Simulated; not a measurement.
# EuSi2Cr2, PBE: a self-consistent calculation at fixed positions

Program: an electronic-structure code (development build), plane waves with its own PAW datasets. The cell is a crystal's, with a point defect. It was generated, and needn't be a real material.

## Input

Lengths are in Å, energies in eV and positions fractional. Keys for the starting density, mixing and convergence are left out.

```yaml
crystal:
  lattice:
    - [2.04363, 3.65227, 0.03426]
    - [-2.090252, 3.679187, -0.013131]
    - [0.082279, 0.02118, 7.232547]
  atoms:
    - { symbol: Eu, position: [0.975026, 0.065966, 0.006952] }
    - { symbol: Si, position: [0.322108, 0.327802, 0.257357] }
    - { symbol: Cr, position: [0.635733, 0.72379, 0.725091] }
    - { symbol: Cr, position: [0.248942, 0.341484, 0.653727] }
    - { symbol: Si, position: [0.690885, 0.684661, 0.350433] }
kpoints:
  mp_grid: { grid: [5, 5, 3], shift: [0.5, 0.5, 0.0] }
magnetization:
  spin_polarized: false
scf:
  occupations: { method: fermi_dirac }
  lower_state_search: "off"
hamiltonian:
  pseudopotentials: { kind: paw }
  xc: pbe
basis:
  ecutwfc: 420
```

## Result

- Free energy: -16783.7872 eV per cell, -3356.7574 eV per atom (its zero depends on the PAW datasets)
- Energy extrapolated to zero smearing: -16783.3039 eV per cell
- Valence electrons: 53
- k-points at the start of the run: 38
- Spin: not polarised

Electrons near each atom are the smooth valence density's integral over a sphere (radii in Å: Eu 1.40, Si 1.40, Cr 1.40). The spheres may overlap, only waves up to 11 Å⁻¹ are summed, and the values aren't ionic charges.

| Atom | Electrons |
|---|---|
| Eu 1 | 14.74 |
| Si 2 | 3.38 |
| Cr 3 | 13.38 |
| Cr 4 | 13.26 |
| Si 5 | 3.22 |

Long-wave Fourier components of the smooth valence density, as its integral over the cell times exp(-iG·r), in electrons:

| h k l | d, Å | Re | Im |
|---|---|---|---|
| 0 0 1 | 7.231 | 3.65 | 17.0 |
| 1 1 0 | 3.665 | -6.91 | -5.12 |
| 0 1 0 | 3.620 | 1.38 | -2.97 |
| 0 0 2 | 3.615 | -4.71 | -12.3 |
| 1 0 0 | 3.580 | 2.89 | -0.79 |
| 1 1 1 | 3.277 | 19.6 | -15.9 |
| 1 1 -1 | 3.261 | 12.8 | 8.03 |
| 0 1 -1 | 3.260 | 16.2 | 3.68 |
| 1 0 1 | 3.238 | 11.9 | -0.49 |
| 0 1 1 | 3.215 | 9.67 | -7.00 |
| 1 0 -1 | 3.180 | 10.5 | 11.0 |
| 1 1 2 | 2.582 | 18.4 | 9.25 |
| 0 1 -2 | 2.580 | 15.6 | -12.0 |
| 1 0 2 | 2.574 | 7.47 | -0.62 |

This state isn't known to be the ground state.
